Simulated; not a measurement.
# O2Bi2Te, PBE with spin-orbit coupling: a self-consistent calculation at fixed positions

Program: an electronic-structure code (development build), plane waves with its own PAW datasets. The cell is a known structure type with other elements put in, then strained and with its atoms displaced. It was generated, and needn't be a real material.

## Input

Lengths are in Å, energies in eV and positions fractional. Keys for the starting density, mixing and convergence are left out.

```yaml
crystal:
  lattice:
    - [-0.042632, 4.11905, -0.033081]
    - [4.16156, -0.042632, 0.001812]
    - [2.056351, 2.095039, -6.47658]
  atoms:
    - { symbol: O, position: [0.103777, 0.103568, 0.686889] }
    - { symbol: O, position: [0.844721, 0.867048, 0.279769] }
    - { symbol: Bi, position: [0.373012, 0.309197, 0.315142] }
    - { symbol: Bi, position: [0.672597, 0.665883, 0.649609] }
    - { symbol: Te, position: [0.958538, 0.003861, 0.01197] }
kpoints:
  mp_grid: { grid: [5, 5, 3], shift: [0.0, 0.5, 0.0] }
magnetization:
  noncollinear: true
  spin_orbit: true
scf:
  occupations: { method: fermi_dirac }
hamiltonian:
  pseudopotentials: { kind: paw_fr }
  xc: pbe
basis:
  ecutwfc: 420
```

## Result

- Free energy: -32988.3911 eV per cell, -6597.6782 eV per atom (its zero depends on the PAW datasets)
- Energy extrapolated to zero smearing: -32988.3225 eV per cell
- Valence electrons: 58
- k-points at the start of the run: 38
- Spin: spinor wavefunctions, with every site's spin moment under 0.01 μB

Electrons near each atom are the smooth valence density's integral over a sphere (radii in Å: O 0.95, Bi 1.40, Te 1.40). The spheres may overlap, only waves up to 11 Å⁻¹ are summed, and the values aren't ionic charges.

| Atom | Electrons |
|---|---|
| O 1 | 5.54 |
| O 2 | 5.83 |
| Bi 3 | 12.71 |
| Bi 4 | 12.64 |
| Te 5 | 14.69 |

Long-wave Fourier components of the smooth valence density, as its integral over the cell times exp(-iG·r), in electrons:

| h k l | d, Å | Re | Im |
|---|---|---|---|
| 0 0 1 | 6.460 | -1.87 | -2.75 |
| 0 1 0 | 3.961 | 10.1 | -0.33 |
| 0 1 1 | 3.960 | 4.54 | -2.35 |
| 1 0 1 | 3.943 | 7.86 | 3.74 |
| 1 0 0 | 3.905 | 6.17 | 5.64 |
| 0 0 2 | 3.230 | -6.05 | -4.94 |
| 1 0 2 | 3.002 | 16.8 | -0.85 |
| 0 1 -1 | 2.994 | 17.3 | 0.02 |
| 0 1 2 | 2.991 | 15.7 | 0.38 |
| 1 -1 0 | 2.958 | 32.4 | -0.18 |
| 1 0 -1 | 2.952 | 15.6 | -1.31 |
| 1 1 1 | 2.897 | 31.7 | 5.05 |
| 1 -1 1 | 2.702 | -2.50 | 2.38 |
| 1 -1 -1 | 2.676 | 0.53 | 4.62 |

This state isn't known to be the ground state.
